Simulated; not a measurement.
# Pt4Gd2Sn2, PBE: a self-consistent calculation at fixed positions

Program: an electronic-structure code (development build), plane waves with its own PAW datasets. The cell is strained, with displaced atoms. It was generated, and needn't be a real material.

## Input

Lengths are in Å, energies in eV and positions fractional. Keys for the starting density, mixing and convergence are left out.

```yaml
crystal:
  lattice:
    - [2.21522, 3.994882, -0.043694]
    - [-2.162625, 3.964517, -0.056073]
    - [0.024766, -0.115238, 9.142189]
  atoms:
    - { symbol: Pt, position: [0.357641, 0.290548, 0.554989] }
    - { symbol: Pt, position: [0.686996, 0.750408, 0.129099] }
    - { symbol: Pt, position: [0.445455, 0.238052, 0.914235] }
    - { symbol: Pt, position: [0.673996, 0.670572, 0.385597] }
    - { symbol: Gd, position: [0.333704, 0.414354, 0.214659] }
    - { symbol: Gd, position: [0.70264, 0.643201, 0.753137] }
    - { symbol: Sn, position: [0.96809, 0.986188, 0.005606] }
    - { symbol: Sn, position: [0.054369, 0.04375, 0.478031] }
kpoints:
  mp_grid: { grid: [5, 5, 2], shift: [0.0, 0.0, 0.0] }
magnetization:
  spin_polarized: false
scf:
  occupations: { method: fermi_dirac }
  lower_state_search: "off"
hamiltonian:
  pseudopotentials: { kind: paw }
  xc: pbe
basis:
  ecutwfc: 420
```

## Result

- Free energy: -80792.1948 eV per cell, -10099.0243 eV per atom (its zero depends on the PAW datasets)
- Energy extrapolated to zero smearing: -80791.3510 eV per cell
- Valence electrons: 136
- k-points at the start of the run: 26
- Spin: not polarised

Electrons near each atom are the smooth valence density's integral over a sphere (radii in Å: Pt 1.40, Gd 1.40, Sn 1.40). The spheres may overlap, only waves up to 11 Å⁻¹ are summed, and the values aren't ionic charges.

| Atom | Electrons |
|---|---|
| Pt 1 | 17.18 |
| Pt 2 | 17.51 |
| Pt 3 | 17.41 |
| Pt 4 | 17.33 |
| Gd 5 | 16.22 |
| Gd 6 | 15.88 |
| Sn 7 | 12.97 |
| Sn 8 | 12.71 |

Long-wave Fourier components of the smooth valence density, as the integral over the cell of the density times exp(-iG·r), in electrons:

| h k l | d, Å | Re | Im |
|---|---|---|---|
| 0 0 1 | 9.140 | 1.65 | -10.9 |
| 0 0 2 | 4.570 | 13.7 | 0.12 |
| 1 1 0 | 3.978 | -23.1 | 6.21 |
| 1 0 0 | 3.858 | -23.0 | 8.93 |
| 0 1 0 | 3.813 | -8.08 | 0.40 |
| 1 1 -1 | 3.682 | -0.12 | 15.9 |
| 1 1 1 | 3.615 | 2.70 | 15.3 |
| 1 0 -1 | 3.563 | -1.88 | 8.69 |
| 1 0 1 | 3.545 | -3.59 | 7.43 |
| 0 1 -1 | 3.541 | -4.79 | -1.23 |
| 0 1 1 | 3.498 | 17.2 | 7.52 |
| 0 0 3 | 3.047 | -15.0 | -2.25 |
| 1 1 -2 | 3.039 | 4.95 | 1.89 |
| 1 1 2 | 2.964 | 20.6 | 12.7 |

This state isn't known to be the ground state. Spin polarisation was switched off, and a magnetic state may lie much lower.
